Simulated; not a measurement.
# Au4U2, PBE +U: a self-consistent calculation at fixed positions

Program: an electronic-structure code (development build), plane waves with its own PAW datasets. The cell matches entry 1510475 of the Crystallography Open Database, at 1.016 times its volume per atom.

## Input

Lengths are in Å, energies in eV and positions fractional. Keys for the starting density, mixing and convergence are left out.

```yaml
crystal:
  lattice:
    - [2.39066782, 4.14076132, 0.0]
    - [7.17200345, -4.14076132, 0.0]
    - [0.0, 0.0, 3.12656725]
  atoms:
    - { symbol: Au, position: [0.0, 0.3333, 0.5] }
    - { symbol: Au, position: [0.5, 0.8333, 0.5] }
    - { symbol: Au, position: [0.49995, 0.16665, 0.5] }
    - { symbol: Au, position: [0.99995, 0.66665, 0.5] }
    - { symbol: U, position: [0.0, 0.0, 0.0] }
    - { symbol: U, position: [0.5, 0.5, 0.0] }
kpoints:
  mp_grid: { grid: [4, 2, 6], shift: [0.5, 0.5, 0.5] }
magnetization:
  spin_polarized: true
scf:
  occupations: { method: gaussian, width: 0.2713 }
hamiltonian:
  pseudopotentials: { kind: paw }
  xc: pbe
  hubbard:
    projectors: all-electron-ortho-atomic
    sites: [{ species: U, l: f, u_eff: 3.98 }]
basis:
  ecutwfc: 420
```

## Result

- Free energy: -80776.7289 eV per cell, -13462.7881 eV per atom (its zero depends on the PAW datasets)
- Energy extrapolated to zero smearing: -80776.6471 eV per cell
- Valence electrons: 104
- k-points at the start of the run: 24 (the crystal's symmetry wasn't imposed)
- Spin: collinear
- Total spin moment of the cell: about 0.0 μB

Electrons near each atom are the smooth valence density's integral over a sphere (radii in Å: Au 1.40, U 1.40). The spheres may overlap, only waves up to 11 Å⁻¹ are summed, and the values aren't ionic charges. The spin moments are the program's own, from other spheres that don't overlap.

| Atom | Electrons | Spin moment, μB |
|---|---|---|
| Au 1 | 17.99 | 0.00 |
| Au 2 | 17.99 | 0.00 |
| Au 3 | 17.99 | 0.00 |
| Au 4 | 17.99 | 0.00 |
| U 5 | 11.00 | -2.75 |
| U 6 | 11.00 | 2.75 |

Long-wave Fourier components of the smooth valence density, as the integral over the cell of the density times exp(-iG·r), in electrons:

| h k l | d, Å | Re | Im |
|---|---|---|---|
| 1 -1 0 | 4.141 | -12.5 | 0.00 |
| 1 1 0 | 4.141 | -12.5 | -0.01 |
| 0 2 0 | 4.141 | -12.5 | -0.01 |
| 0 0 1 | 3.127 | -36.8 | 0.00 |
| 1 -1 1 | 2.495 | 27.1 | 0.00 |
| 1 -1 -1 | 2.495 | 27.1 | 0.00 |
| 1 1 1 | 2.495 | 27.1 | 0.01 |
| 1 1 -1 | 2.495 | 27.1 | 0.01 |
| 0 2 1 | 2.495 | 27.1 | 0.01 |
| 0 2 -1 | 2.495 | 27.1 | 0.01 |
| 2 0 0 | 2.391 | 43.6 | 0.01 |
| 1 -3 0 | 2.391 | 43.8 | -0.01 |
| 1 3 0 | 2.391 | 43.7 | 0.02 |
| 2 -2 0 | 2.070 | -10.1 | 0.00 |

This state isn't known to be the ground state. An open f shell has many self-consistent states, and a run often ends in a higher one.
